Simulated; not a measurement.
# H8Ru2Ce4, a composed functional +U: a self-consistent calculation at fixed positions

Program: an electronic-structure code (development build), plane waves with its own PAW datasets. The cell is a known structure type with other elements put in, then strained and with its atoms displaced. It was generated, and needn't be a real material.

## Input

Lengths are in Å, energies in eV and positions fractional. Keys for the starting density, mixing and convergence are left out.

```yaml
crystal:
  lattice:
    - [3.837508, 4.70346, 0.165036]
    - [3.741785, -4.623737, -0.150348]
    - [-0.010114, -0.180865, -5.302302]
  atoms:
    - { symbol: H, position: [0.281385, 0.721246, 0.512479] }
    - { symbol: H, position: [0.722873, 0.279245, 0.015877] }
    - { symbol: H, position: [0.723398, 0.280328, 0.501641] }
    - { symbol: H, position: [0.279172, 0.722871, 0.992177] }
    - { symbol: Ru, position: [0.137488, 0.86237, 0.738981] }
    - { symbol: Ru, position: [0.860351, 0.123926, 0.243603] }
    - { symbol: H, position: [0.874782, 0.657596, 0.728483] }
    - { symbol: H, position: [0.126501, 0.34883, 0.240527] }
    - { symbol: H, position: [0.648358, 0.873035, 0.240574] }
    - { symbol: H, position: [0.349156, 0.127053, 0.75192] }
    - { symbol: Ce, position: [0.658808, 0.931489, 0.750329] }
    - { symbol: Ce, position: [0.343581, 0.073078, 0.237201] }
    - { symbol: Ce, position: [0.925305, 0.653139, 0.260599] }
    - { symbol: Ce, position: [0.067251, 0.344927, 0.751383] }
kpoints:
  mp_grid: { grid: [3, 3, 4], shift: [0.0, 0.0, 0.5] }
magnetization:
  spin_polarized: false
scf:
  occupations: { method: fermi_dirac }
hamiltonian:
  pseudopotentials: { kind: paw }
  xc: { exchange: { rpw86: 0.81, rpbe: 0.19 }, correlation: lyp }
  hubbard:
    projectors: all-electron-ortho-atomic
    sites:
      - { species: Ce, l: f, u_eff: 2.22 }
      - { species: Ru, l: d, u_eff: 3.42 }
basis:
  ecutwfc: 420
```

## Result

- Free energy: -38418.1593 eV per cell, -2744.1542 eV per atom (its zero depends on the PAW datasets)
- Energy extrapolated to zero smearing: -38417.8463 eV per cell
- Valence electrons: 88
- k-points at the start of the run: 18
- Spin: not polarised

Electrons near each atom are the smooth valence density's integral over a sphere (radii in Å: H 0.66, Ru 1.40, Ce 1.40). The spheres may overlap, only waves up to 11 Å⁻¹ are summed, and the values aren't ionic charges.

| Atom | Electrons |
|---|---|
| H 1 | 0.69 |
| H 2 | 0.71 |
| H 3 | 0.68 |
| H 4 | 0.69 |
| Ru 5 | 15.50 |
| Ru 6 | 15.50 |
| H 7 | 0.74 |
| H 8 | 0.72 |
| H 9 | 0.74 |
| H 10 | 0.73 |
| Ce 11 | 9.44 |
| Ce 12 | 9.42 |
| Ce 13 | 9.44 |
| Ce 14 | 9.44 |

Eigenvalues of the Hubbard occupation matrices (for one spin):

- Ru 5 4d: 0.51 0.64 0.85 0.87 0.88
- Ru 6 4d: 0.50 0.65 0.86 0.86 0.88
- Ce 11 4f: 0.02 0.02 0.02 0.03 0.04 0.05 0.38
- Ce 12 4f: 0.01 0.02 0.02 0.03 0.03 0.04 0.40
- Ce 13 4f: 0.02 0.02 0.02 0.03 0.04 0.04 0.38
- Ce 14 4f: 0.02 0.02 0.02 0.03 0.04 0.05 0.37

Long-wave Fourier components of the smooth valence density, as its integral over the cell times exp(-iG·r), in electrons:

| h k l | d, Å | Re | Im |
|---|---|---|---|
| 1 0 0 | 5.937 | 24.2 | 0.58 |
| 0 1 0 | 5.819 | 24.7 | 0.54 |
| 0 0 1 | 5.293 | -0.19 | 0.06 |
| 1 -1 0 | 4.655 | -10.3 | 0.08 |
| 1 0 -1 | 4.043 | -14.1 | -0.12 |
| 0 1 1 | 3.996 | -11.8 | -2.31 |
| 1 0 1 | 3.865 | 12.0 | 0.55 |
| 0 1 -1 | 3.839 | 12.9 | -1.11 |
| 1 1 0 | 3.789 | 1.67 | 1.07 |
| 1 -1 -1 | 3.619 | -1.63 | 2.51 |
| 1 -1 1 | 3.384 | 2.77 | 0.30 |
| 1 1 -1 | 3.085 | -1.15 | -0.64 |
| 1 1 1 | 3.077 | 0.35 | 0.01 |
| 2 0 0 | 2.969 | -4.27 | 0.34 |

This state isn't known to be the ground state.
